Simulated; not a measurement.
# P2SrSe2, PBE: a self-consistent calculation at fixed positions

Program: an electronic-structure code (development build), plane waves with its own PAW datasets. The cell is a known structure type with other elements put in, at an estimated volume. It was generated, and needn't be a real material.

## Input

Lengths are in Å, energies in eV and positions fractional. Keys for the starting density, mixing and convergence are left out.

```yaml
crystal:
  lattice:
    - [0.0, 4.330672, 0.0]
    - [4.330672, 0.0, 0.0]
    - [2.165336, 2.165336, -5.978431]
  atoms:
    - { symbol: P, position: [0.375, 0.375, 0.25] }
    - { symbol: P, position: [0.625, 0.625, 0.75] }
    - { symbol: Sr, position: [0.0, 0.0, 0.0] }
    - { symbol: Se, position: [0.75, 0.25, 0.5] }
    - { symbol: Se, position: [0.25, 0.75, 0.5] }
kpoints:
  mp_grid: { grid: [5, 5, 3], shift: [0.0, 0.0, 0.0] }
magnetization:
  spin_polarized: false
scf:
  occupations: { method: fermi_dirac }
  lower_state_search: "off"
hamiltonian:
  pseudopotentials: { kind: paw }
  xc: pbe
basis:
  ecutwfc: 420
```

## Result

- Free energy: -15992.8955 eV per cell, -3198.5791 eV per atom (its zero depends on the PAW datasets)
- Energy extrapolated to zero smearing: -15992.8321 eV per cell
- Valence electrons: 52
- k-points at the start of the run: 24
- Spin: not polarised

Electrons near each atom are the smooth valence density's integral over a sphere (radii in Å: P 1.39, Sr 1.40, Se 1.40). The spheres may overlap, only waves up to 11 Å⁻¹ are summed, and the values aren't ionic charges.

| Atom | Electrons |
|---|---|
| P 1 | 4.31 |
| P 2 | 4.31 |
| Sr 3 | 8.00 |
| Se 4 | 14.93 |
| Se 5 | 14.93 |

Long-wave Fourier components of the smooth valence density, as its integral over the cell times exp(-iG·r), in electrons:

| h k l | d, Å | Re | Im |
|---|---|---|---|
| 0 0 1 | 5.978 | -20.7 | 0.00 |
| 0 1 0 | 4.072 | 2.09 | 0.00 |
| 0 1 1 | 4.072 | 2.09 | 0.00 |
| 1 0 0 | 4.072 | 2.09 | 0.00 |
| 1 0 1 | 4.072 | 2.09 | 0.00 |
| 1 1 1 | 3.062 | -13.7 | 0.00 |
| 1 -1 0 | 3.062 | -13.7 | 0.00 |
| 0 0 2 | 2.989 | 22.8 | 0.00 |
| 0 1 2 | 2.933 | 6.73 | 0.00 |
| 0 1 -1 | 2.933 | 6.73 | 0.00 |
| 1 0 2 | 2.933 | 6.73 | 0.00 |
| 1 0 -1 | 2.933 | 6.73 | 0.00 |
| 1 1 0 | 2.725 | 24.4 | 0.00 |
| 1 1 2 | 2.725 | 24.4 | 0.00 |

This state isn't known to be the ground state.
